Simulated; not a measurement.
# PMn3, PBE: a self-consistent calculation at fixed positions

Program: an electronic-structure code (development build), plane waves with its own PAW datasets. The cell is a known structure type with other elements put in, then strained and with its atoms displaced. It was generated, and needn't be a real material.

## Input

Lengths are in Å, energies in eV and positions fractional. Keys for the starting density, mixing and convergence are left out.

```yaml
crystal:
  lattice:
    - [3.755598, 0.031541, 0.008628]
    - [0.031541, 3.782128, 0.048664]
    - [0.008628, 0.048664, 3.736366]
  atoms:
    - { symbol: P, position: [0.956579, 0.012945, 0.941344] }
    - { symbol: Mn, position: [0.980022, 0.58706, 0.568826], spin: 4.5 }
    - { symbol: Mn, position: [0.546899, 0.005497, 0.503015], spin: -4.5 }
    - { symbol: Mn, position: [0.520125, 0.463586, 0.016734], spin: -4.5 }
kpoints:
  mp_grid: { grid: [5, 5, 5], shift: [0.5, 0.5, 0.5] }
magnetization:
  spin_polarized: true
scf:
  occupations: { method: fermi_dirac }
hamiltonian:
  pseudopotentials: { kind: paw }
  xc: pbe
basis:
  ecutwfc: 420
```

## Result

- Free energy: -12451.8719 eV per cell, -3112.9680 eV per atom (its zero depends on the PAW datasets)
- Energy extrapolated to zero smearing: -12451.8075 eV per cell
- Valence electrons: 50
- k-points at the start of the run: 63
- Spin: collinear
- Total spin moment of the cell: about -2.2 μB

Electrons near each atom are the smooth valence density's integral over a sphere (radii in Å: P 1.39, Mn 1.40). The spheres may overlap, only waves up to 11 Å⁻¹ are summed, and the values aren't ionic charges. The spin moments are the program's own, from other spheres that don't overlap.

| Atom | Electrons | Spin moment, μB |
|---|---|---|
| P 1 | 5.02 | 0.01 |
| Mn 2 | 14.92 | 2.22 |
| Mn 3 | 14.84 | -1.95 |
| Mn 4 | 14.64 | -2.43 |

Long-wave Fourier components of the smooth valence density, as its integral over the cell times exp(-iG·r), in electrons:

| h k l | d, Å | Re | Im |
|---|---|---|---|
| 0 1 0 | 3.781 | -7.13 | 2.84 |
| 1 0 0 | 3.755 | -8.76 | 7.13 |
| 0 0 1 | 3.735 | -8.32 | 4.88 |
| 0 1 1 | 2.692 | -12.7 | -8.39 |
| 1 1 0 | 2.687 | -6.99 | 8.40 |
| 1 0 1 | 2.654 | -8.29 | 2.92 |
| 1 0 -1 | 2.643 | -7.12 | -7.64 |
| 1 -1 0 | 2.642 | -6.50 | -6.43 |
| 0 1 -1 | 2.624 | -7.82 | -4.66 |
| 1 1 1 | 2.204 | 21.7 | -8.72 |
| 1 -1 -1 | 2.173 | 19.8 | 3.22 |
| 1 1 -1 | 2.159 | 24.2 | -0.82 |
| 1 -1 1 | 2.142 | 22.9 | -3.54 |
| 0 2 0 | 1.890 | 16.6 | -3.61 |

This state isn't known to be the ground state.
